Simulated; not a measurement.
# O3Ta3N3, a composed functional: a self-consistent calculation at fixed positions

Program: an electronic-structure code (development build), plane waves with its own PAW datasets. The cell matches entry 1529710 of the Crystallography Open Database, at 0.990 times its volume per atom.

## Input

Lengths are in Å, energies in eV and positions fractional. Keys for the starting density, mixing and convergence are left out.

```yaml
crystal:
  lattice:
    - [7.28595365, 0.0, 0.0]
    - [-3.64297683, 6.30982524, 0.0]
    - [0.0, 0.0, 4.02671036]
  atoms:
    - { symbol: O, position: [0.0, 0.0, 0.5] }
    - { symbol: Ta, position: [0.0, 0.0, 0.0] }
    - { symbol: O, position: [0.3333, 0.6667, 0.5] }
    - { symbol: O, position: [0.6666, 0.3333, 0.5] }
    - { symbol: Ta, position: [0.3333, 0.6667, 0.0] }
    - { symbol: Ta, position: [0.6666, 0.3333, 0.0] }
    - { symbol: "N", position: [0.5, 0.0, 0.0] }
    - { symbol: "N", position: [0.5, 0.5, 0.0] }
    - { symbol: "N", position: [0.0, 0.5, 0.0] }
kpoints:
  mp_grid: { grid: [3, 3, 5], shift: [0.0, 0.0, 0.5] }
magnetization:
  spin_polarized: false
scf:
  occupations: { method: fermi_dirac }
  lower_state_search: "off"
hamiltonian:
  pseudopotentials: { kind: paw }
  xc: { exchange: { rpbe: 0.61, slater: 0.39 }, correlation: pbe }
basis:
  ecutwfc: 420
```

## Result

- Free energy: -32241.6612 eV per cell, -3582.4068 eV per atom (its zero depends on the PAW datasets)
- Energy extrapolated to zero smearing: -32241.5081 eV per cell
- Valence electrons: 72
- k-points at the start of the run: 12
- Spin: not polarised

Electrons near each atom are the smooth valence density's integral over a sphere (radii in Å: O 0.95, Ta 1.40, N 1.02). The spheres may overlap, only waves up to 11 Å⁻¹ are summed, and the values aren't ionic charges.

| Atom | Electrons |
|---|---|
| O 1 | 5.64 |
| Ta 2 | 10.78 |
| O 3 | 5.63 |
| O 4 | 5.63 |
| Ta 5 | 11.34 |
| Ta 6 | 11.34 |
| N 7 | 4.63 |
| N 8 | 4.63 |
| N 9 | 4.63 |

Long-wave Fourier components of the smooth valence density, as its integral over the cell times exp(-iG·r), in electrons:

| h k l | d, Å | Re | Im |
|---|---|---|---|
| 0 1 0 | 6.310 | -4.84 | 0.00 |
| 1 0 0 | 6.310 | -4.86 | -0.01 |
| 1 -1 0 | 6.310 | -4.86 | -0.01 |
| 0 0 1 | 4.027 | 21.6 | 0.00 |
| 1 1 0 | 3.643 | 34.0 | 0.01 |
| 1 -2 0 | 3.643 | 34.0 | 0.01 |
| 2 -1 0 | 3.643 | 34.0 | 0.02 |
| 0 1 1 | 3.394 | -3.72 | 0.00 |
| 0 1 -1 | 3.394 | -3.72 | 0.00 |
| 1 0 1 | 3.394 | -3.72 | 0.00 |
| 1 0 -1 | 3.394 | -3.72 | 0.00 |
| 1 -1 1 | 3.394 | -3.72 | 0.00 |
| 1 -1 -1 | 3.394 | -3.72 | 0.00 |
| 0 2 0 | 3.155 | 10.6 | 0.00 |

This state isn't known to be the ground state.
